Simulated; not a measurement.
# Zn2V4O8, PBE +U: a self-consistent calculation at fixed positions

Program: an electronic-structure code (development build), plane waves with its own PAW datasets. The cell matches entry 9012331 of the Crystallography Open Database, at 0.966 times its volume per atom.

## Input

Lengths are in Å, energies in eV and positions fractional. Keys for the starting density, mixing and convergence are left out.

```yaml
crystal:
  lattice:
    - [0.0, 4.15635296, 4.15635296]
    - [4.15635296, 0.0, 4.15635296]
    - [4.15635296, 4.15635296, 0.0]
  atoms:
    - { symbol: Zn, position: [0.0, 0.0, 0.0] }
    - { symbol: Zn, position: [0.25, 0.25, 0.25] }
    - { symbol: V, position: [0.625, 0.625, 0.625], spin: 2.0 }
    - { symbol: V, position: [0.125, 0.625, 0.625], spin: 2.0 }
    - { symbol: V, position: [0.625, 0.625, 0.125], spin: -2.0 }
    - { symbol: V, position: [0.625, 0.125, 0.625], spin: -2.0 }
    - { symbol: O, position: [0.385, 0.385, 0.385] }
    - { symbol: O, position: [0.405, 0.865, 0.865] }
    - { symbol: O, position: [0.385, 0.385, 0.845] }
    - { symbol: O, position: [0.865, 0.405, 0.865] }
    - { symbol: O, position: [0.845, 0.385, 0.385] }
    - { symbol: O, position: [0.865, 0.865, 0.865] }
    - { symbol: O, position: [0.385, 0.845, 0.385] }
    - { symbol: O, position: [0.865, 0.865, 0.405] }
kpoints:
  mp_grid: { grid: [4, 4, 4], shift: [0.0, 0.0, 0.0] }
magnetization:
  spin_polarized: true
scf:
  occupations: { method: fermi_dirac }
hamiltonian:
  pseudopotentials: { kind: paw }
  xc: pbe
  hubbard:
    projectors: all-electron-ortho-atomic
    sites: [{ species: V, l: d, u_eff: 6.85 }]
basis:
  ecutwfc: 420
```

## Result

- Free energy: -22819.7758 eV per cell, -1629.9840 eV per atom (its zero depends on the PAW datasets)
- Energy extrapolated to zero smearing: -22819.7758 eV per cell
- Valence electrons: 124
- k-points at the start of the run: 36 (the crystal's symmetry wasn't imposed)
- Spin: collinear
- Total spin moment of the cell: about 0.0 μB

Electrons near each atom are the smooth valence density's integral over a sphere (radii in Å: Zn 1.40, V 1.40, O 0.95). The spheres may overlap, only waves up to 11 Å⁻¹ are summed, and the values aren't ionic charges. The spin moments are the program's own, from other spheres that don't overlap.

| Atom | Electrons | Spin moment, μB |
|---|---|---|
| Zn 1 | 11.96 | 0.00 |
| Zn 2 | 11.96 | 0.00 |
| V 3 | 12.88 | 1.55 |
| V 4 | 12.89 | 1.55 |
| V 5 | 12.88 | -1.55 |
| V 6 | 12.89 | -1.55 |
| O 7 | 5.84 | 0.02 |
| O 8 | 5.84 | -0.01 |
| O 9 | 5.84 | -0.02 |
| O 10 | 5.84 | 0.01 |
| O 11 | 5.84 | -0.01 |
| O 12 | 5.84 | 0.02 |
| O 13 | 5.84 | 0.01 |
| O 14 | 5.84 | -0.02 |

Long-wave Fourier components of the smooth valence density, as its integral over the cell times exp(-iG·r), in electrons:

| h k l | d, Å | Re | Im |
|---|---|---|---|
| 0 0 1 | 4.799 | -7.58 | 7.58 |
| 0 1 0 | 4.799 | -7.59 | 7.59 |
| 1 0 0 | 4.799 | -7.59 | 7.59 |
| 1 1 1 | 4.799 | -7.58 | -7.58 |
| 1 2 1 | 2.939 | 17.2 | 0.00 |
| 2 1 1 | 2.939 | 17.2 | 0.00 |
| 0 1 -1 | 2.939 | 17.2 | 0.00 |
| 1 0 -1 | 2.939 | 17.2 | 0.00 |
| 1 1 2 | 2.939 | 17.3 | 0.00 |
| 1 -1 0 | 2.939 | 17.3 | 0.00 |
| 0 1 2 | 2.506 | 16.9 | 16.9 |
| 0 2 1 | 2.506 | 17.0 | 17.0 |
| 1 0 2 | 2.506 | 17.0 | 17.0 |
| 1 1 -1 | 2.506 | 17.0 | -17.0 |

This state isn't known to be the ground state.
